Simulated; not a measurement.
# Ta, RPBE: a self-consistent calculation at fixed positions

Program: an electronic-structure code (development build), plane waves with its own PAW datasets. The system is an isolated atom, molecule or cluster in a periodic box.

## Input

Lengths are in Å, energies in eV and positions fractional. Keys for the starting density, mixing and convergence are left out.

```yaml
crystal:
  lattice:
    - [8.475981, 0.0, 0.0]
    - [0.0, 7.924011, 0.0]
    - [0.0, 0.0, 7.877491]
  atoms:
    - { symbol: Ta, position: [0.5, 0.5, 0.5], spin: 3.0 }
kpoints:
  mp_grid: { grid: [1, 1, 1], shift: [0.0, 0.0, 0.0] }
magnetization:
  spin_polarized: true
scf:
  occupations: { method: fermi_dirac }
hamiltonian:
  pseudopotentials: { kind: paw }
  xc: rpbe
basis:
  ecutwfc: 420
```

## Result

- Free energy: -9937.4150 eV per cell, -9937.4150 eV per atom (its zero depends on the PAW datasets)
- Energy extrapolated to zero smearing: -9937.3833 eV per cell
- Valence electrons: 13
- k-points at the start of the run: 1 (the crystal's symmetry wasn't imposed)
- Spin: collinear
- Total spin moment of the cell: about 3.0 μB

Electrons near each atom are the smooth valence density's integral over a sphere (radii in Å: Ta 1.40). The spheres may overlap, only waves up to 11 Å⁻¹ are summed, and the values aren't ionic charges. The spin moments are the program's own, from other spheres that don't overlap.

| Atom | Electrons | Spin moment, μB |
|---|---|---|
| Ta 1 | 10.71 | 3.01 |

Long-wave Fourier components of the smooth valence density, as its integral over the cell times exp(-iG·r), in electrons:

| h k l | d, Å | Re | Im |
|---|---|---|---|
| 1 0 0 | 8.476 | -11.6 | 0.00 |
| 0 1 0 | 7.924 | -11.5 | 0.00 |
| 0 0 1 | 7.878 | -11.4 | 0.00 |
| 1 1 0 | 5.788 | 10.4 | 0.00 |
| 1 -1 0 | 5.788 | 10.4 | 0.00 |
| 1 0 1 | 5.770 | 10.4 | 0.00 |
| 1 0 -1 | 5.770 | 10.4 | 0.00 |
| 0 1 1 | 5.587 | 10.2 | 0.00 |
| 0 1 -1 | 5.587 | 10.2 | 0.00 |
| 1 1 1 | 4.665 | -9.32 | 0.00 |
| 1 1 -1 | 4.665 | -9.35 | 0.00 |
| 1 -1 1 | 4.665 | -9.35 | 0.00 |
| 1 -1 -1 | 4.665 | -9.32 | 0.00 |
| 2 0 0 | 4.238 | 8.84 | 0.00 |

This state isn't known to be the ground state.
